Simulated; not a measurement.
# C31, PBE: a self-consistent calculation at fixed positions

Program: an electronic-structure code (development build), plane waves with its own PAW datasets. The cell is a crystal's, with a point defect. It was generated, and needn't be a real material.

## Input

Lengths are in Å, energies in eV and positions fractional. Keys for the starting density, mixing and convergence are left out.

```yaml
crystal:
  lattice:
    - [-3.53599166, 3.53599166, 3.53599166]
    - [3.53599166, -3.53599166, 3.53599166]
    - [3.53599166, 3.53599166, -3.53599166]
  atoms:
    - { symbol: C, position: [0.0, 0.25, 0.75] }
    - { symbol: C, position: [0.0, 0.5, 0.5] }
    - { symbol: C, position: [0.0, 0.75, 0.25] }
    - { symbol: C, position: [0.25, 0.0, 0.75] }
    - { symbol: C, position: [0.25, 0.25, 0.5] }
    - { symbol: C, position: [0.25, 0.5, 0.25] }
    - { symbol: C, position: [0.25, 0.75, 0.0] }
    - { symbol: C, position: [0.5, 0.0, 0.5] }
    - { symbol: C, position: [0.5, 0.25, 0.25] }
    - { symbol: C, position: [0.5, 0.5, 0.0] }
    - { symbol: C, position: [0.5, 0.75, 0.75] }
    - { symbol: C, position: [0.75, 0.0, 0.25] }
    - { symbol: C, position: [0.75, 0.25, 0.0] }
    - { symbol: C, position: [0.75, 0.5, 0.75] }
    - { symbol: C, position: [0.75, 0.75, 0.5] }
    - { symbol: C, position: [0.25, 0.25, 0.25], spin: 0.5 }
    - { symbol: C, position: [0.25, 0.5, 0.0] }
    - { symbol: C, position: [0.25, 0.75, 0.75] }
    - { symbol: C, position: [0.25, 0.0, 0.5] }
    - { symbol: C, position: [0.5, 0.25, 0.0] }
    - { symbol: C, position: [0.5, 0.5, 0.75] }
    - { symbol: C, position: [0.5, 0.75, 0.5] }
    - { symbol: C, position: [0.5, 0.0, 0.25] }
    - { symbol: C, position: [0.75, 0.25, 0.75] }
    - { symbol: C, position: [0.75, 0.5, 0.5] }
    - { symbol: C, position: [0.75, 0.75, 0.25] }
    - { symbol: C, position: [0.75, 0.0, 0.0], spin: 0.5 }
    - { symbol: C, position: [0.0, 0.25, 0.5] }
    - { symbol: C, position: [0.0, 0.5, 0.25] }
    - { symbol: C, position: [0.0, 0.75, 0.0], spin: 0.5 }
    - { symbol: C, position: [0.0, 0.0, 0.75], spin: 0.5 }
kpoints:
  mp_grid: { grid: [4, 4, 4], shift: [0.5, 0.5, 0.5] }
magnetization:
  spin_polarized: true
scf:
  occupations: { method: fermi_dirac }
hamiltonian:
  pseudopotentials: { kind: paw }
  xc: pbe
basis:
  ecutwfc: 420
```

## Result

- Free energy: -7767.8795 eV per cell, -250.5768 eV per atom (its zero depends on the PAW datasets)
- Energy extrapolated to zero smearing: -7767.8498 eV per cell
- Valence electrons: 124
- k-points at the start of the run: 6
- Spin: collinear
- Total spin moment of the cell: about 2.0 μB

Electrons near each atom are the smooth valence density's integral over a sphere (radii in Å: C 1.06). The spheres may overlap, only waves up to 11 Å⁻¹ are summed, and the values aren't ionic charges. The spin moments are the program's own, from other spheres that don't overlap.

| Atom | Electrons | Spin moment, μB |
|---|---|---|
| C 1 | 4.76 | 0.00 |
| C 2 | 4.78 | 0.01 |
| C 3 | 4.76 | 0.00 |
| C 4 | 4.76 | 0.00 |
| C 5 | 4.76 | 0.00 |
| C 6 | 4.76 | 0.00 |
| C 7 | 4.76 | 0.00 |
| C 8 | 4.78 | 0.01 |
| C 9 | 4.76 | 0.00 |
| C 10 | 4.78 | 0.01 |
| C 11 | 4.76 | 0.00 |
| C 12 | 4.76 | 0.00 |
| C 13 | 4.76 | 0.00 |
| C 14 | 4.76 | 0.00 |
| C 15 | 4.76 | 0.00 |
| C 16 | 4.37 | 0.21 |
| C 17 | 4.77 | 0.01 |
| C 18 | 4.77 | 0.01 |
| C 19 | 4.77 | 0.01 |
| C 20 | 4.77 | 0.01 |
| C 21 | 4.77 | 0.01 |
| C 22 | 4.77 | 0.01 |
| C 23 | 4.77 | 0.01 |
| C 24 | 4.77 | 0.01 |
| C 25 | 4.77 | 0.01 |
| C 26 | 4.77 | 0.01 |
| C 27 | 4.37 | 0.21 |
| C 28 | 4.77 | 0.01 |
| C 29 | 4.77 | 0.01 |
| C 30 | 4.37 | 0.21 |
| C 31 | 4.37 | 0.21 |

Long-wave Fourier components of the smooth valence density, as its integral over the cell times exp(-iG·r), in electrons:

| h k l | d, Å | Re | Im |
|---|---|---|---|
| 1 0 -1 | 5.001 | -3.17 | 0.00 |
| 1 -1 0 | 5.001 | -3.17 | 0.00 |
| 0 0 1 | 5.001 | -3.17 | 0.00 |
| 0 1 0 | 5.001 | -3.17 | 0.00 |
| 0 1 -1 | 5.001 | -3.17 | 0.00 |
| 1 0 0 | 5.001 | -3.17 | 0.00 |
| 1 -1 -1 | 3.536 | -2.62 | 0.00 |
| 1 1 -1 | 3.536 | -2.62 | 0.00 |
| 1 -1 1 | 3.536 | -2.62 | 0.00 |
| 1 0 -2 | 2.887 | -2.20 | -0.06 |
| 1 1 -2 | 2.887 | -2.20 | -0.06 |
| 1 -2 0 | 2.887 | -2.20 | -0.06 |
| 1 -2 1 | 2.887 | -2.20 | -0.06 |
| 2 0 -1 | 2.887 | -2.20 | 0.06 |

This state isn't known to be the ground state.
